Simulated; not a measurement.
# Co5Gd, PBE: a self-consistent calculation at fixed positions

Program: an electronic-structure code (development build), plane waves with its own PAW datasets. The cell matches entry 1540134 of the Crystallography Open Database, at 0.984 times its volume per atom.

## Input

Lengths are in Å, energies in eV and positions fractional. Keys for the starting density, mixing and convergence are left out.

```yaml
crystal:
  lattice:
    - [4.93583057, 0.0, 0.0]
    - [-2.46791528, 4.2745506, 0.0]
    - [0.0, 0.0, 3.95125022]
  atoms:
    - { symbol: Co, position: [0.5, 0.0, 0.5], spin: 3.0 }
    - { symbol: Co, position: [0.5, 0.5, 0.5], spin: 3.0 }
    - { symbol: Co, position: [0.0, 0.5, 0.5], spin: 3.0 }
    - { symbol: Co, position: [0.3333, 0.6667, 0.0], spin: 3.0 }
    - { symbol: Co, position: [0.6666, 0.3333, 0.0], spin: 3.0 }
    - { symbol: Gd, position: [0.0, 0.0, 0.0], spin: 7.0 }
kpoints:
  mp_grid: { grid: [4, 4, 5], shift: [0.0, 0.0, 0.0] }
magnetization:
  spin_polarized: true
scf:
  occupations: { method: fermi_dirac }
hamiltonian:
  pseudopotentials: { kind: paw }
  xc: pbe
basis:
  ecutwfc: 420
```

## Result

- Free energy: -34963.7740 eV per cell, -5827.2957 eV per atom (its zero depends on the PAW datasets)
- Energy extrapolated to zero smearing: -34963.6320 eV per cell
- Valence electrons: 103
- k-points at the start of the run: 21
- Spin: collinear
- Total spin moment of the cell: about -0.1 μB

Electrons near each atom are the smooth valence density's integral over a sphere (radii in Å: Co 1.39, Gd 1.40). The spheres may overlap, only waves up to 11 Å⁻¹ are summed, and the values aren't ionic charges. The spin moments are the program's own, from other spheres that don't overlap.

| Atom | Electrons | Spin moment, μB |
|---|---|---|
| Co 1 | 16.91 | -1.59 |
| Co 2 | 16.91 | -1.59 |
| Co 3 | 16.91 | -1.59 |
| Co 4 | 16.91 | -1.56 |
| Co 5 | 16.91 | -1.56 |
| Gd 6 | 15.80 | 7.12 |

Long-wave Fourier components of the smooth valence density, as its integral over the cell times exp(-iG·r), in electrons:

| h k l | d, Å | Re | Im |
|---|---|---|---|
| 1 -1 0 | 4.275 | -15.7 | 0.00 |
| 1 0 0 | 4.275 | -15.7 | 0.00 |
| 0 1 0 | 4.275 | -15.7 | 0.00 |
| 0 0 1 | 3.951 | -1.37 | 0.00 |
| 1 -1 1 | 2.901 | 10.1 | 0.00 |
| 1 -1 -1 | 2.901 | 10.1 | 0.00 |
| 1 0 1 | 2.901 | 10.1 | 0.00 |
| 1 0 -1 | 2.901 | 10.1 | 0.00 |
| 0 1 1 | 2.901 | 10.1 | 0.00 |
| 0 1 -1 | 2.901 | 10.1 | 0.00 |
| 2 -1 0 | 2.468 | 19.7 | 0.01 |
| 1 -2 0 | 2.468 | 19.7 | 0.01 |
| 1 1 0 | 2.468 | 19.7 | 0.01 |
| 2 -2 0 | 2.137 | 27.2 | -0.01 |

This state isn't known to be the ground state.
